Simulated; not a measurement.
# Na4HgP2, LDA with spin-orbit coupling: a self-consistent calculation at fixed positions

Program: an electronic-structure code (development build), plane waves with its own PAW datasets. The cell is strained, with displaced atoms. It was generated, and needn't be a real material.

## Input

Lengths are in Å, energies in eV and positions fractional. Keys for the starting density, mixing and convergence are left out.

```yaml
crystal:
  lattice:
    - [5.069167, -0.006219, 0.019085]
    - [-2.53997, 4.452335, 0.06503]
    - [0.035916, -2.820299, 8.483145]
  atoms:
    - { symbol: Na, position: [0.227119, 0.417001, 0.615463] }
    - { symbol: Na, position: [0.816909, 0.61816, 0.376027] }
    - { symbol: Hg, position: [0.031282, 0.046208, 0.995724] }
    - { symbol: P, position: [0.17805, 0.228622, 0.286613] }
    - { symbol: P, position: [0.861384, 0.767743, 0.716167] }
    - { symbol: Na, position: [0.39838, 0.813775, 0.202115] }
    - { symbol: Na, position: [0.58077, 0.184171, 0.792568] }
kpoints:
  mp_grid: { grid: [4, 4, 2], shift: [0.5, 0.0, 0.0] }
magnetization:
  noncollinear: true
  spin_orbit: true
scf:
  occupations: { method: fermi_dirac }
hamiltonian:
  pseudopotentials: { kind: paw_fr }
  xc: lda
basis:
  ecutwfc: 420
```

## Result

- Free energy: -20882.0921 eV per cell, -2983.1560 eV per atom (its zero depends on the PAW datasets)
- Energy extrapolated to zero smearing: -20882.0912 eV per cell
- Valence electrons: 66
- k-points at the start of the run: 16
- Spin: spinor wavefunctions, with every site's spin moment under 0.01 μB

Electrons near each atom are the smooth valence density's integral over a sphere (radii in Å: Na 1.40, Hg 1.40, P 1.39). The spheres may overlap, only waves up to 11 Å⁻¹ are summed, and the values aren't ionic charges.

| Atom | Electrons |
|---|---|
| Na 1 | 8.29 |
| Na 2 | 8.28 |
| Hg 3 | 18.66 |
| P 4 | 4.34 |
| P 5 | 4.36 |
| Na 6 | 8.27 |
| Na 7 | 8.26 |

Long-wave Fourier components of the smooth valence density, as its integral over the cell times exp(-iG·r), in electrons:

| h k l | d, Å | Re | Im |
|---|---|---|---|
| 0 0 1 | 8.529 | 9.05 | 0.26 |
| 0 1 -1 | 4.357 | 12.3 | -5.07 |
| 1 0 0 | 4.353 | 10.5 | -4.91 |
| 1 -1 0 | 4.352 | 14.2 | -0.18 |
| 0 0 2 | 4.264 | -2.02 | 0.59 |
| 0 1 0 | 4.245 | 9.60 | -3.06 |
| 1 -1 1 | 4.155 | 7.88 | 1.97 |
| 1 0 -1 | 4.130 | 10.9 | -1.60 |
| 1 0 1 | 3.665 | 4.96 | -3.38 |
| 1 -1 -1 | 3.648 | 5.78 | 0.58 |
| 0 1 -2 | 3.595 | 6.45 | -5.76 |
| 0 1 1 | 3.414 | 36.2 | -4.46 |
| 1 -1 2 | 3.324 | 36.0 | 4.29 |
| 1 0 -2 | 3.298 | 36.3 | -5.05 |

This state isn't known to be the ground state.
